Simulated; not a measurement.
# RuO2Fe, BLYP +U: a self-consistent calculation at fixed positions

Program: an electronic-structure code (development build), plane waves with its own PAW datasets. The cell is a known structure type with other elements put in, then strained and with its atoms displaced. It was generated, and needn't be a real material.

## Input

Lengths are in Å, energies in eV and positions fractional. Keys for the starting density, mixing and convergence are left out.

```yaml
crystal:
  lattice:
    - [2.852238, -0.003657, 0.002739]
    - [-1.429286, 2.472571, 0.00013]
    - [-1.421589, 0.828936, 5.808316]
  atoms:
    - { symbol: Ru, position: [0.005322, 0.006512, 0.990321], spin: 2.0 }
    - { symbol: O, position: [0.120084, 0.857594, 0.322987] }
    - { symbol: O, position: [0.919366, 0.130223, 0.669434] }
    - { symbol: Fe, position: [0.484734, 0.497878, 0.504233], spin: -4.0 }
kpoints:
  mp_grid: { grid: [7, 7, 3], shift: [0.5, 0.0, 0.5] }
magnetization:
  spin_polarized: true
scf:
  occupations: { method: fermi_dirac }
hamiltonian:
  pseudopotentials: { kind: paw }
  xc: blyp
  hubbard:
    projectors: all-electron-ortho-atomic
    sites:
      - { species: Fe, l: d, u: 2.52, j: 0.95 }
      - { species: Ru, l: d, u: 4.21, j: 0.65 }
    double_counting: amf
basis:
  ecutwfc: 420
```

## Result

- Free energy: -11519.1032 eV per cell, -2879.7758 eV per atom (its zero depends on the PAW datasets)
- Energy extrapolated to zero smearing: -11519.0796 eV per cell
- Valence electrons: 44
- k-points at the start of the run: 74
- Spin: collinear
- Total spin moment of the cell: about -0.8 μB

Electrons near each atom are the smooth valence density's integral over a sphere (radii in Å: Ru 1.40, O 0.95, Fe 1.40). The spheres may overlap, only waves up to 11 Å⁻¹ are summed, and the values aren't ionic charges. The spin moments are the program's own, from other spheres that don't overlap.

| Atom | Electrons | Spin moment, μB |
|---|---|---|
| Ru 1 | 15.45 | 0.03 |
| O 2 | 5.85 | -0.03 |
| O 3 | 5.93 | -0.04 |
| Fe 4 | 16.94 | -0.63 |

Long-wave Fourier components of the smooth valence density, as its integral over the cell times exp(-iG·r), in electrons:

| h k l | d, Å | Re | Im |
|---|---|---|---|
| 0 0 1 | 5.809 | -5.75 | 1.07 |
| 0 0 2 | 2.905 | 15.5 | 0.33 |
| 1 -1 -1 | 2.448 | 4.09 | -2.71 |
| 0 1 0 | 2.446 | 2.71 | -0.26 |
| 1 0 0 | 2.444 | 3.87 | -1.97 |
| 1 -1 0 | 2.380 | 17.8 | 0.76 |
| 0 1 1 | 2.378 | 19.9 | 0.20 |
| 1 0 -1 | 2.373 | 18.1 | 0.32 |
| 1 -1 -2 | 2.150 | 9.71 | 1.70 |
| 1 0 1 | 2.149 | 9.48 | 1.42 |
| 0 1 -1 | 2.148 | 8.94 | -0.40 |
| 1 -1 1 | 2.018 | -8.25 | 0.72 |
| 0 1 2 | 2.017 | -8.73 | 0.29 |
| 1 0 -2 | 2.012 | -8.32 | -1.18 |

This state isn't known to be the ground state.
